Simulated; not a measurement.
# In2Ag4Tb2, PBE: a self-consistent calculation at fixed positions

Program: an electronic-structure code (development build), plane waves with its own PAW datasets. The cell matches entry 1509652 of the Crystallography Open Database, at 1.039 times its volume per atom.

## Input

Lengths are in Å, energies in eV and positions fractional. Keys for the starting density, mixing and convergence are left out.

```yaml
crystal:
  lattice:
    - [3.51173156, 7.02346313, 3.51173156]
    - [3.51173156, 0.0, 3.51173156]
    - [-3.51173156, 0.0, 3.51173156]
  atoms:
    - { symbol: In, position: [0.0, 0.0, 0.0] }
    - { symbol: In, position: [0.5, 0.0, 0.5] }
    - { symbol: Ag, position: [0.25, 0.25, 0.0] }
    - { symbol: Ag, position: [0.75, 0.25, 0.5] }
    - { symbol: Ag, position: [0.25, 0.75, 0.5] }
    - { symbol: Ag, position: [0.75, 0.75, 0.0] }
    - { symbol: Tb, position: [0.0, 0.5, 0.5], spin: 6.0 }
    - { symbol: Tb, position: [0.5, 0.5, 0.0], spin: 6.0 }
kpoints:
  mp_grid: { grid: [3, 5, 4], shift: [0.0, 0.0, 0.0] }
magnetization:
  spin_polarized: true
scf:
  occupations: { method: fermi_dirac }
hamiltonian:
  pseudopotentials: { kind: paw }
  xc: pbe
basis:
  ecutwfc: 420
```

## Result

- Free energy: -61448.2713 eV per cell, -7681.0339 eV per atom (its zero depends on the PAW datasets)
- Energy extrapolated to zero smearing: -61448.0540 eV per cell
- Valence electrons: 140
- k-points at the start of the run: 24
- Spin: collinear
- Total spin moment of the cell: about 11.8 μB

Electrons near each atom are the smooth valence density's integral over a sphere (radii in Å: In 1.40, Ag 1.40, Tb 1.40). The spheres may overlap, only waves up to 11 Å⁻¹ are summed, and the values aren't ionic charges. The spin moments are the program's own, from other spheres that don't overlap.

| Atom | Electrons | Spin moment, μB |
|---|---|---|
| In 1 | 11.46 | -0.01 |
| In 2 | 11.46 | -0.01 |
| Ag 3 | 18.10 | 0.00 |
| Ag 4 | 18.10 | 0.00 |
| Ag 5 | 18.10 | 0.00 |
| Ag 6 | 18.10 | 0.00 |
| Tb 7 | 16.75 | 5.82 |
| Tb 8 | 16.75 | 5.82 |

Long-wave Fourier components of the smooth valence density, as its integral over the cell times exp(-iG·r), in electrons:

| h k l | d, Å | Re | Im |
|---|---|---|---|
| 0 1 0 | 4.055 | -9.09 | 0.00 |
| 1 0 1 | 4.055 | -9.08 | 0.00 |
| 1 0 -1 | 4.055 | -9.08 | 0.00 |
| 2 1 0 | 4.055 | -9.09 | 0.00 |
| 2 0 0 | 3.512 | -13.1 | 0.00 |
| 1 1 1 | 3.512 | -13.1 | 0.00 |
| 1 1 -1 | 3.512 | -13.1 | 0.00 |
| 1 -1 -1 | 2.483 | 74.9 | 0.00 |
| 3 1 -1 | 2.483 | 74.9 | 0.00 |
| 1 -1 1 | 2.483 | 74.9 | 0.00 |
| 3 1 1 | 2.483 | 74.9 | 0.00 |
| 0 0 2 | 2.483 | 74.9 | 0.00 |
| 2 2 0 | 2.483 | 74.9 | 0.00 |
| 2 -1 0 | 2.118 | -6.26 | 0.00 |

This state isn't known to be the ground state. An open f shell has many self-consistent states, and a run often ends in a higher one.
